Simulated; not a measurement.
# Ti4Ga4Co8, a composed functional: a self-consistent calculation at fixed positions

Program: an electronic-structure code (development build), plane waves with its own PAW datasets. The cell is strained, with displaced atoms. It was generated, and needn't be a real material.

## Input

Lengths are in Å, energies in eV and positions fractional. Keys for the starting density, mixing and convergence are left out.

```yaml
crystal:
  lattice:
    - [-2.95754, 0.010345, 2.947407]
    - [2.968122, -5.857813, 2.937299]
    - [2.966946, 5.877328, 2.977503]
  atoms:
    - { symbol: Ti, position: [0.010326, 0.253105, 0.762381] }
    - { symbol: Ti, position: [0.002901, 0.756012, 0.248166] }
    - { symbol: Ti, position: [0.474502, 0.251097, 0.250237] }
    - { symbol: Ti, position: [0.455372, 0.734769, 0.729403] }
    - { symbol: Ga, position: [0.014074, 0.021318, 0.029668] }
    - { symbol: Ga, position: [0.990736, 0.489409, 0.511904] }
    - { symbol: Ga, position: [0.503502, 0.002559, 0.511298] }
    - { symbol: Ga, position: [0.497635, 0.52483, 0.994852] }
    - { symbol: Co, position: [0.983792, 0.100396, 0.370241] }
    - { symbol: Co, position: [0.038221, 0.645882, 0.882279] }
    - { symbol: Co, position: [0.51108, 0.129777, 0.882023] }
    - { symbol: Co, position: [0.473798, 0.614449, 0.372289] }
    - { symbol: Co, position: [0.984696, 0.384314, 0.153526] }
    - { symbol: Co, position: [0.990905, 0.85132, 0.614301] }
    - { symbol: Co, position: [0.478365, 0.389463, 0.627854] }
    - { symbol: Co, position: [0.528823, 0.891835, 0.108736] }
kpoints:
  mp_grid: { grid: [4, 3, 3], shift: [0.5, 0.0, 0.0] }
magnetization:
  spin_polarized: false
scf:
  occupations: { method: fermi_dirac }
  lower_state_search: "off"
hamiltonian:
  pseudopotentials: { kind: paw }
  xc: { exchange: r2scan, correlation: pbesol }
basis:
  ecutwfc: 500
```

## Result

- Free energy: -66303.5013 eV per cell, -4143.9688 eV per atom (its zero depends on the PAW datasets)
- Energy extrapolated to zero smearing: -66303.2587 eV per cell
- Valence electrons: 236
- k-points at the start of the run: 18
- Spin: not polarised

Electrons near each atom are the smooth valence density's integral over a sphere (radii in Å: Ti 1.40, Ga 1.40, Co 1.39). The spheres may overlap, only waves up to 11 Å⁻¹ are summed, and the values aren't ionic charges.

| Atom | Electrons |
|---|---|
| Ti 1 | 10.99 |
| Ti 2 | 11.22 |
| Ti 3 | 11.25 |
| Ti 4 | 11.31 |
| Ga 5 | 12.59 |
| Ga 6 | 12.61 |
| Ga 7 | 12.45 |
| Ga 8 | 12.45 |
| Co 9 | 17.00 |
| Co 10 | 17.05 |
| Co 11 | 16.91 |
| Co 12 | 16.94 |
| Co 13 | 16.93 |
| Co 14 | 16.91 |
| Co 15 | 17.04 |
| Co 16 | 16.96 |

Long-wave Fourier components of the smooth valence density, as the integral over the cell of the density times exp(-iG·r), in electrons:

| h k l | d, Å | Re | Im |
|---|---|---|---|
| 0 0 1 | 6.834 | -0.69 | -2.99 |
| 0 1 0 | 6.804 | -1.01 | 3.43 |
| 0 1 -1 | 5.867 | 8.05 | 2.94 |
| 0 1 1 | 4.189 | 0.77 | -5.59 |
| 1 0 0 | 4.175 | 0.39 | -5.46 |
| 1 -1 0 | 3.568 | -1.26 | 4.82 |
| 1 0 1 | 3.563 | 3.38 | -5.15 |
| 1 0 -1 | 3.563 | -7.77 | 6.59 |
| 0 1 -2 | 3.551 | 3.97 | 7.30 |
| 1 1 0 | 3.550 | 6.00 | 10.1 |
| 0 2 -1 | 3.538 | -5.18 | 2.13 |
| 0 0 2 | 3.417 | 6.86 | -5.63 |
| 1 -1 1 | 3.410 | 2.65 | -4.06 |
| 0 2 0 | 3.402 | 10.7 | -5.07 |

This state isn't known to be the ground state. Spin polarisation was switched off, and a magnetic state may lie much lower.
